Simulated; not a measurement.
# Mo12Si4, PBE: a self-consistent calculation at fixed positions

Program: an electronic-structure code (development build), plane waves with its own PAW datasets. The cell matches entry 1539176 of the Crystallography Open Database, at 1.002 times its volume per atom.

## Input

Lengths are in Å, energies in eV and positions fractional. Keys for the starting density, mixing and convergence are left out.

```yaml
crystal:
  lattice:
    - [4.89604078, 4.89604078, 0.0]
    - [4.89604078, -4.89604078, 0.0]
    - [0.0, 0.0, 4.89604078]
  atoms:
    - { symbol: Mo, position: [0.125, 0.125, 0.5] }
    - { symbol: Mo, position: [0.625, 0.625, 0.5] }
    - { symbol: Mo, position: [0.125, 0.375, 0.0] }
    - { symbol: Mo, position: [0.625, 0.875, 0.0] }
    - { symbol: Mo, position: [0.375, 0.375, 0.5] }
    - { symbol: Mo, position: [0.875, 0.875, 0.5] }
    - { symbol: Mo, position: [0.375, 0.125, 0.0] }
    - { symbol: Mo, position: [0.875, 0.625, 0.0] }
    - { symbol: Mo, position: [0.25, 0.75, 0.75] }
    - { symbol: Mo, position: [0.75, 0.25, 0.75] }
    - { symbol: Mo, position: [0.25, 0.75, 0.25] }
    - { symbol: Mo, position: [0.75, 0.25, 0.25] }
    - { symbol: Si, position: [0.0, 0.0, 0.0] }
    - { symbol: Si, position: [0.5, 0.5, 0.0] }
    - { symbol: Si, position: [0.0, 0.5, 0.5] }
    - { symbol: Si, position: [0.5, 0.0, 0.5] }
kpoints:
  mp_grid: { grid: [3, 3, 4], shift: [0.0, 0.0, 0.0] }
magnetization:
  spin_polarized: false
scf:
  occupations: { method: fermi_dirac }
hamiltonian:
  pseudopotentials: { kind: paw }
  xc: pbe
basis:
  ecutwfc: 420
```

## Result

- Free energy: -62020.5358 eV per cell, -3876.2835 eV per atom (its zero depends on the PAW datasets)
- Energy extrapolated to zero smearing: -62020.3762 eV per cell
- Valence electrons: 184
- k-points at the start of the run: 9
- Spin: not polarised

Electrons near each atom are the smooth valence density's integral over a sphere (radii in Å: Mo 1.40, Si 1.40). The spheres may overlap, only waves up to 11 Å⁻¹ are summed, and the values aren't ionic charges.

| Atom | Electrons |
|---|---|
| Mo 1 | 13.00 |
| Mo 2 | 13.00 |
| Mo 3 | 13.00 |
| Mo 4 | 13.00 |
| Mo 5 | 13.00 |
| Mo 6 | 13.00 |
| Mo 7 | 13.00 |
| Mo 8 | 13.00 |
| Mo 9 | 13.00 |
| Mo 10 | 13.00 |
| Mo 11 | 13.00 |
| Mo 12 | 13.00 |
| Si 13 | 3.74 |
| Si 14 | 3.74 |
| Si 15 | 3.74 |
| Si 16 | 3.74 |

Long-wave Fourier components of the smooth valence density, as its integral over the cell times exp(-iG·r), in electrons:

| h k l | d, Å | Re | Im |
|---|---|---|---|
| 0 2 0 | 3.462 | -29.3 | 0.00 |
| 1 1 1 | 3.462 | -29.3 | 0.00 |
| 1 1 -1 | 3.462 | -29.3 | 0.00 |
| 1 -1 1 | 3.462 | -29.3 | 0.00 |
| 1 -1 -1 | 3.462 | -29.3 | 0.00 |
| 2 0 0 | 3.462 | -29.3 | 0.00 |
| 0 0 2 | 2.448 | 26.2 | 0.00 |
| 2 2 0 | 2.448 | 26.2 | 0.00 |
| 2 -2 0 | 2.448 | 26.2 | 0.00 |
| 1 1 2 | 2.190 | -40.4 | 0.00 |
| 1 1 -2 | 2.190 | -40.4 | 0.00 |
| 1 3 0 | 2.190 | -40.5 | 0.00 |
| 1 -3 0 | 2.190 | 40.5 | 0.00 |
| 1 -1 2 | 2.190 | 40.4 | 0.00 |

This state isn't known to be the ground state.
